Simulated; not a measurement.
# W2C2, a composed functional: a self-consistent calculation at fixed positions

Program: an electronic-structure code (development build), plane waves with its own PAW datasets. The cell is strained, with displaced atoms. It was generated, and needn't be a real material.

## Input

Lengths are in Å, energies in eV and positions fractional. Keys for the starting density, mixing and convergence are left out.

```yaml
crystal:
  lattice:
    - [1.47465, 2.591309, 0.042287]
    - [-1.339871, 2.513494, 0.043839]
    - [-0.003031, 0.097119, 5.714693]
  atoms:
    - { symbol: W, position: [0.053504, 0.029428, 0.98532] }
    - { symbol: W, position: [0.047553, 0.912892, 0.488451] }
    - { symbol: C, position: [0.658275, 0.698626, 0.307233] }
    - { symbol: C, position: [0.727215, 0.665238, 0.731983] }
kpoints:
  mp_grid: { grid: [5, 5, 2], shift: [0, 0, 0] }
magnetization:
  spin_polarized: false
scf:
  occupations: { method: fermi_dirac }
hamiltonian:
  pseudopotentials: { kind: paw }
  xc: { exchange: pbe, correlation: pbe, exx: { coeff: 0.327 } }
basis:
  ecutwfc: 420
```

## Result

The hybrid ran on the mesh above. Its free energy and density were then corrected to a 7×7×3 mesh, by adding the change that a PBE run showed between the two meshes.

- Free energy: -21265.3381 eV per cell, -5316.3345 eV per atom (its zero depends on the PAW datasets)
- Valence electrons: 36
- k-points at the start of the run: 26
- Spin: not polarised

Electrons near each atom are the smooth valence density's integral over a sphere (radii in Å: W 1.40, C 1.06). The spheres may overlap, only waves up to 11 Å⁻¹ are summed, and the values aren't ionic charges.

| Atom | Electrons |
|---|---|
| W 1 | 12.71 |
| W 2 | 13.70 |
| C 3 | 4.35 |
| C 4 | 4.19 |

Long-wave Fourier components of the smooth valence density, as its integral over the cell times exp(-iG·r), in electrons:

| h k l | d, Å | Re | Im |
|---|---|---|---|
| 0 0 1 | 5.712 | -1.65 | 0.42 |
| 0 0 2 | 2.856 | 9.68 | 3.35 |
| 1 1 0 | 2.549 | 8.10 | -4.17 |
| 1 0 0 | 2.520 | 9.66 | -0.15 |
| 0 1 0 | 2.407 | 8.43 | 5.01 |
| 1 1 1 | 2.357 | 0.12 | -3.56 |
| 1 0 1 | 2.318 | -0.11 | -0.15 |
| 1 1 -1 | 2.299 | -0.14 | -2.81 |
| 1 0 -1 | 2.293 | 0.48 | -1.60 |
| 0 1 1 | 2.233 | 1.05 | -4.29 |
| 0 1 -1 | 2.204 | 0.38 | -3.79 |
| 1 1 2 | 1.934 | 8.63 | 1.30 |
| 0 0 3 | 1.904 | 1.36 | -0.37 |
| 1 0 2 | 1.903 | 7.01 | -3.15 |

This state isn't known to be the ground state.
